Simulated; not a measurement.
# Al2N2, PBE: a self-consistent calculation at fixed positions

Program: an electronic-structure code (development build), plane waves with its own PAW datasets. The cell matches entry 9008860 of the Crystallography Open Database, at 0.988 times its volume per atom.

## Input

Lengths are in Å, energies in eV and positions fractional. Keys for the starting density, mixing and convergence are left out.

```yaml
crystal:
  lattice:
    - [3.097944, 0.0, 0.0]
    - [-1.548972, 2.682903, 0.0]
    - [0.0, 0.0, 4.957109]
  atoms:
    - { symbol: Al, position: [0.33333, 0.66667, 0.0] }
    - { symbol: Al, position: [0.66666, 0.33333, 0.5] }
    - { symbol: "N", position: [0.33333, 0.66667, 0.385] }
    - { symbol: "N", position: [0.66666, 0.33333, 0.885] }
kpoints:
  mp_grid: { grid: [7, 7, 4], shift: [0.0, 0.0, 0.5] }
magnetization:
  spin_polarized: false
scf:
  occupations: { method: fermi_dirac, width: 0.0678 }
  lower_state_search: "off"
hamiltonian:
  pseudopotentials: { kind: paw }
  xc: pbe
basis:
  ecutwfc: 420
```

## Result

- Free energy: -1848.4768 eV per cell, -462.1192 eV per atom (its zero depends on the PAW datasets)
- Energy extrapolated to zero smearing: -1848.4768 eV per cell
- Valence electrons: 16
- k-points at the start of the run: 16
- Spin: not polarised

Electrons near each atom are the smooth valence density's integral over a sphere (radii in Å: Al 1.40, N 1.02). The spheres may overlap, only waves up to 11 Å⁻¹ are summed, and the values aren't ionic charges.

| Atom | Electrons |
|---|---|
| Al 1 | 3.51 |
| Al 2 | 3.51 |
| N 3 | 5.20 |
| N 4 | 5.20 |

Long-wave Fourier components of the smooth valence density, as its integral over the cell times exp(-iG·r), in electrons:

| h k l | d, Å | Re | Im |
|---|---|---|---|
| 0 1 0 | 2.683 | -3.57 | 0.00 |
| 1 0 0 | 2.683 | -3.57 | 0.00 |
| 1 -1 0 | 2.683 | -3.57 | 0.00 |
| 0 0 2 | 2.479 | 1.07 | 5.96 |
| 0 1 1 | 2.360 | 3.22 | -3.48 |
| 0 1 -1 | 2.360 | -3.22 | -3.48 |
| 1 0 1 | 2.360 | -3.22 | 3.48 |
| 1 0 -1 | 2.360 | 3.22 | 3.48 |
| 1 -1 1 | 2.360 | 3.22 | -3.48 |
| 1 -1 -1 | 2.360 | -3.22 | -3.48 |
| 0 1 2 | 1.821 | -0.15 | -1.69 |
| 0 1 -2 | 1.821 | -0.15 | 1.69 |
| 1 0 2 | 1.821 | -0.15 | -1.69 |
| 1 0 -2 | 1.821 | -0.15 | 1.69 |

This state isn't known to be the ground state.
